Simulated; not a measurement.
# Al3Ru3Ge2Ni, r2SCAN: a self-consistent calculation at fixed positions

Program: an electronic-structure code (development build), plane waves with its own PAW datasets. The cell is a known structure type with other elements put in, at an estimated volume. It was generated, and needn't be a real material.

## Input

Lengths are in Å, energies in eV and positions fractional. Keys for the starting density, mixing and convergence are left out.

```yaml
crystal:
  lattice:
    - [6.394204, 0.0, 0.0]
    - [0.0, 6.394204, 0.0]
    - [0.0, 0.0, 3.825148]
  atoms:
    - { symbol: Al, position: [0.2268, 0.0, 0.5] }
    - { symbol: Al, position: [0.7732, 0.7732, 0.5] }
    - { symbol: Al, position: [0.0, 0.2268, 0.5] }
    - { symbol: Ru, position: [0.5963, 0.0, 0.0] }
    - { symbol: Ru, position: [0.4037, 0.4037, 0.0] }
    - { symbol: Ru, position: [0.0, 0.5963, 0.0] }
    - { symbol: Ge, position: [0.33333, 0.66667, 0.5] }
    - { symbol: Ge, position: [0.66667, 0.33333, 0.5] }
    - { symbol: Ni, position: [0.0, 0.0, 0.0] }
kpoints:
  mp_grid: { grid: [3, 3, 5], shift: [0.5, 0.5, 0.0] }
magnetization:
  spin_polarized: false
scf:
  occupations: { method: fermi_dirac }
  lower_state_search: "off"
hamiltonian:
  pseudopotentials: { kind: paw }
  xc: r2scan
basis:
  ecutwfc: 500
```

## Result

- Free energy: -33738.6790 eV per cell, -3748.7421 eV per atom (its zero depends on the PAW datasets)
- Energy extrapolated to zero smearing: -33738.5242 eV per cell
- Valence electrons: 103
- k-points at the start of the run: 12
- Spin: not polarised

Electrons near each atom are the smooth valence density's integral over a sphere (radii in Å: Al 1.40, Ru 1.40, Ge 1.40, Ni 1.38). The spheres may overlap, only waves up to 11 Å⁻¹ are summed, and the values aren't ionic charges.

| Atom | Electrons |
|---|---|
| Al 1 | 2.53 |
| Al 2 | 2.08 |
| Al 3 | 2.53 |
| Ru 4 | 14.88 |
| Ru 5 | 15.02 |
| Ru 6 | 14.88 |
| Ge 7 | 13.06 |
| Ge 8 | 13.06 |
| Ni 9 | 17.87 |

Long-wave Fourier components of the smooth valence density, as its integral over the cell times exp(-iG·r), in electrons:

| h k l | d, Å | Re | Im |
|---|---|---|---|
| 0 1 0 | 6.394 | -2.26 | 0.00 |
| 1 0 0 | 6.394 | -2.26 | 0.00 |
| 1 1 0 | 4.521 | 21.8 | 23.8 |
| 1 -1 0 | 4.521 | -2.13 | 0.00 |
| 0 0 1 | 3.825 | 24.9 | 0.00 |
| 0 1 1 | 3.283 | 16.7 | 0.06 |
| 0 1 -1 | 3.283 | 16.7 | 0.06 |
| 1 0 1 | 3.283 | 16.7 | 0.06 |
| 1 0 -1 | 3.283 | 16.7 | 0.06 |
| 0 2 0 | 3.197 | 20.8 | -0.09 |
| 2 0 0 | 3.197 | 20.8 | -0.09 |
| 1 1 1 | 2.920 | -17.5 | 20.3 |
| 1 1 -1 | 2.920 | -17.5 | 20.3 |
| 1 -1 1 | 2.920 | 16.4 | 0.00 |

This state isn't known to be the ground state.
